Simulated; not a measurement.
# RbHgF3, PBE: a self-consistent calculation at fixed positions

Program: an electronic-structure code (development build), plane waves with its own PAW datasets. The cell matches entry 1527534 of the Crystallography Open Database, at 0.999 times its volume per atom.

## Input

Lengths are in Å, energies in eV and positions fractional. Keys for the starting density, mixing and convergence are left out.

```yaml
crystal:
  lattice:
    - [4.468301, 0.0, 0.0]
    - [0.0, 4.468301, 0.0]
    - [0.0, 0.0, 4.468301]
  atoms:
    - { symbol: Rb, position: [0.0, 0.0, 0.0] }
    - { symbol: Hg, position: [0.5, 0.5, 0.5] }
    - { symbol: F, position: [0.0, 0.5, 0.5] }
    - { symbol: F, position: [0.5, 0.0, 0.5] }
    - { symbol: F, position: [0.5, 0.5, 0.0] }
kpoints:
  mp_grid: { grid: [4, 4, 4], shift: [0.5, 0.5, 0.5] }
magnetization:
  spin_polarized: false
scf:
  occupations: { method: fermi_dirac }
  lower_state_search: "off"
hamiltonian:
  pseudopotentials: { kind: paw }
  xc: pbe
basis:
  ecutwfc: 420
```

## Result

- Free energy: -19507.2029 eV per cell, -3901.4406 eV per atom (its zero depends on the PAW datasets)
- Energy extrapolated to zero smearing: -19507.2028 eV per cell
- Valence electrons: 50
- k-points at the start of the run: 4
- Spin: not polarised

Electrons near each atom are the smooth valence density's integral over a sphere (radii in Å: Rb 1.40, Hg 1.40, F 0.96). The spheres may overlap, only waves up to 11 Å⁻¹ are summed, and the values aren't ionic charges.

| Atom | Electrons |
|---|---|
| Rb 1 | 7.44 |
| Hg 2 | 18.52 |
| F 3 | 6.68 |
| F 4 | 6.68 |
| F 5 | 6.68 |

Long-wave Fourier components of the smooth valence density, as its integral over the cell times exp(-iG·r), in electrons:

| h k l | d, Å | Re | Im |
|---|---|---|---|
| 0 0 1 | 4.468 | -16.1 | 0.00 |
| 0 1 0 | 4.468 | -16.1 | 0.00 |
| 1 0 0 | 4.468 | -16.1 | 0.00 |
| 0 1 1 | 3.160 | 11.8 | 0.00 |
| 0 1 -1 | 3.160 | 11.8 | 0.00 |
| 1 0 1 | 3.160 | 11.8 | 0.00 |
| 1 0 -1 | 3.160 | 11.8 | 0.00 |
| 1 1 0 | 3.160 | 11.8 | 0.00 |
| 1 -1 0 | 3.160 | 11.8 | 0.00 |
| 1 1 1 | 2.580 | 7.45 | 0.00 |
| 1 1 -1 | 2.580 | 7.45 | 0.00 |
| 1 -1 1 | 2.580 | 7.45 | 0.00 |
| 1 -1 -1 | 2.580 | 7.45 | 0.00 |
| 0 0 2 | 2.234 | 25.1 | 0.00 |

This state isn't known to be the ground state.
